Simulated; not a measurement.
# N2Ag2O6, PBE: a self-consistent calculation at fixed positions

Program: an electronic-structure code (development build), plane waves with its own PAW datasets. The cell is strained, with displaced atoms. It was generated, and needn't be a real material.

## Input

Lengths are in Å, energies in eV and positions fractional. Keys for the starting density, mixing and convergence are left out.

```yaml
crystal:
  lattice:
    - [2.686397, 4.544826, -0.055601]
    - [-2.637889, 4.51682, 0.053593]
    - [-2.771012, 1.495026, 5.352626]
  atoms:
    - { symbol: "N", position: [0.224127, 0.553848, 0.676906] }
    - { symbol: "N", position: [0.729386, 0.543988, 0.180112] }
    - { symbol: Ag, position: [0.007724, 0.993004, 0.997231] }
    - { symbol: Ag, position: [0.494445, 0.989171, 0.495434] }
    - { symbol: O, position: [0.499242, 0.465828, 0.661071] }
    - { symbol: O, position: [0.025277, 0.825085, 0.660425] }
    - { symbol: O, position: [0.13044, 0.365204, 0.64913] }
    - { symbol: O, position: [0.514792, 0.497302, 0.162983] }
    - { symbol: O, position: [0.653225, 0.835169, 0.171867] }
    - { symbol: O, position: [0.007176, 0.34618, 0.181845] }
kpoints:
  mp_grid: { grid: [4, 5, 4], shift: [0.5, 0.0, 0.5] }
magnetization:
  spin_polarized: false
scf:
  occupations: { method: fermi_dirac }
  lower_state_search: "off"
hamiltonian:
  pseudopotentials: { kind: paw }
  xc: pbe
basis:
  ecutwfc: 420
```

## Result

- Free energy: -19340.6588 eV per cell, -1934.0659 eV per atom (its zero depends on the PAW datasets)
- Energy extrapolated to zero smearing: -19340.6587 eV per cell
- Valence electrons: 84
- k-points at the start of the run: 40
- Spin: not polarised

Electrons near each atom are the smooth valence density's integral over a sphere (radii in Å: N 1.02, Ag 1.40, O 0.95). The spheres may overlap, only waves up to 11 Å⁻¹ are summed, and the values aren't ionic charges.

| Atom | Electrons |
|---|---|
| N 1 | 6.23 |
| N 2 | 6.13 |
| Ag 3 | 17.79 |
| Ag 4 | 17.79 |
| O 5 | 5.82 |
| O 6 | 5.96 |
| O 7 | 5.73 |
| O 8 | 5.88 |
| O 9 | 5.76 |
| O 10 | 5.81 |

Long-wave Fourier components of the smooth valence density, as its integral over the cell times exp(-iG·r), in electrons:

| h k l | d, Å | Re | Im |
|---|---|---|---|
| 0 0 1 | 5.295 | -1.43 | -1.01 |
| 0 1 1 | 4.432 | 0.91 | -0.17 |
| 1 0 0 | 4.384 | 0.64 | -1.41 |
| 1 1 0 | 4.357 | -0.09 | -1.41 |
| 1 0 -1 | 4.052 | 11.5 | 1.03 |
| 1 1 1 | 3.935 | 11.9 | 0.94 |
| 0 1 0 | 3.898 | 11.5 | 3.49 |
| 0 1 2 | 3.052 | 34.7 | 14.7 |
| 1 1 -1 | 2.986 | 35.5 | -11.5 |
| 1 0 1 | 2.955 | 33.0 | 11.9 |
| 1 0 -2 | 2.662 | 0.13 | -1.29 |
| 1 -1 -1 | 2.660 | 20.4 | -0.69 |
| 0 0 2 | 2.647 | 8.39 | -24.0 |
| 2 1 0 | 2.639 | 20.0 | 0.16 |

This state isn't known to be the ground state.
